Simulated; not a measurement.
# Sn4Pt, r2SCAN: a self-consistent calculation at fixed positions

Program: an electronic-structure code (development build), plane waves with its own PAW datasets. The cell is a known structure type with other elements put in, at an estimated volume. It was generated, and needn't be a real material.

## Input

Lengths are in Å, energies in eV and positions fractional. Keys for the starting density, mixing and convergence are left out.

```yaml
crystal:
  lattice:
    - [-3.090334, 3.090334, 3.090334]
    - [3.090334, -3.090334, 3.090334]
    - [3.090334, 3.090334, -3.090334]
  atoms:
    - { symbol: Sn, position: [0.5, 0.5, 0.5] }
    - { symbol: Sn, position: [0.5, 0.0, 0.0] }
    - { symbol: Sn, position: [0.0, 0.0, 0.5] }
    - { symbol: Sn, position: [0.0, 0.5, 0.0] }
    - { symbol: Pt, position: [0.0, 0.0, 0.0] }
kpoints:
  mp_grid: { grid: [4, 4, 4], shift: [0.0, 0.0, 0.0] }
magnetization:
  spin_polarized: false
scf:
  occupations: { method: fermi_dirac }
  lower_state_search: "off"
hamiltonian:
  pseudopotentials: { kind: paw }
  xc: r2scan
basis:
  ecutwfc: 500
```

## Result

- Free energy: -36690.3101 eV per cell, -7338.0620 eV per atom (its zero depends on the PAW datasets)
- Energy extrapolated to zero smearing: -36690.2635 eV per cell
- Valence electrons: 74
- k-points at the start of the run: 8
- Spin: not polarised

Electrons near each atom are the smooth valence density's integral over a sphere (radii in Å: Sn 1.40, Pt 1.40). The spheres may overlap, only waves up to 11 Å⁻¹ are summed, and the values aren't ionic charges.

| Atom | Electrons |
|---|---|
| Sn 1 | 12.32 |
| Sn 2 | 12.32 |
| Sn 3 | 12.32 |
| Sn 4 | 12.32 |
| Pt 5 | 17.38 |

Long-wave Fourier components of the smooth valence density, as the integral over the cell of the density times exp(-iG·r), in electrons:

| h k l | d, Å | Re | Im |
|---|---|---|---|
| 1 0 0 | 4.370 | 14.0 | 0.00 |
| 0 0 1 | 4.370 | 14.0 | 0.00 |
| 0 1 0 | 4.370 | 14.0 | 0.00 |
| 0 1 -1 | 4.370 | 14.0 | 0.00 |
| 1 0 -1 | 4.370 | 14.0 | 0.00 |
| 1 -1 0 | 4.370 | 14.0 | 0.00 |
| 1 1 -1 | 3.090 | -22.1 | 0.00 |
| 1 -1 1 | 3.090 | -22.1 | 0.00 |
| 1 -1 -1 | 3.090 | -22.1 | 0.00 |
| 1 1 0 | 2.523 | 9.08 | 0.00 |
| 0 1 1 | 2.523 | 9.08 | 0.00 |
| 0 1 -2 | 2.523 | 9.08 | 0.00 |
| 0 2 -1 | 2.523 | 9.08 | 0.00 |
| 1 0 1 | 2.523 | 9.08 | 0.00 |

This state isn't known to be the ground state.
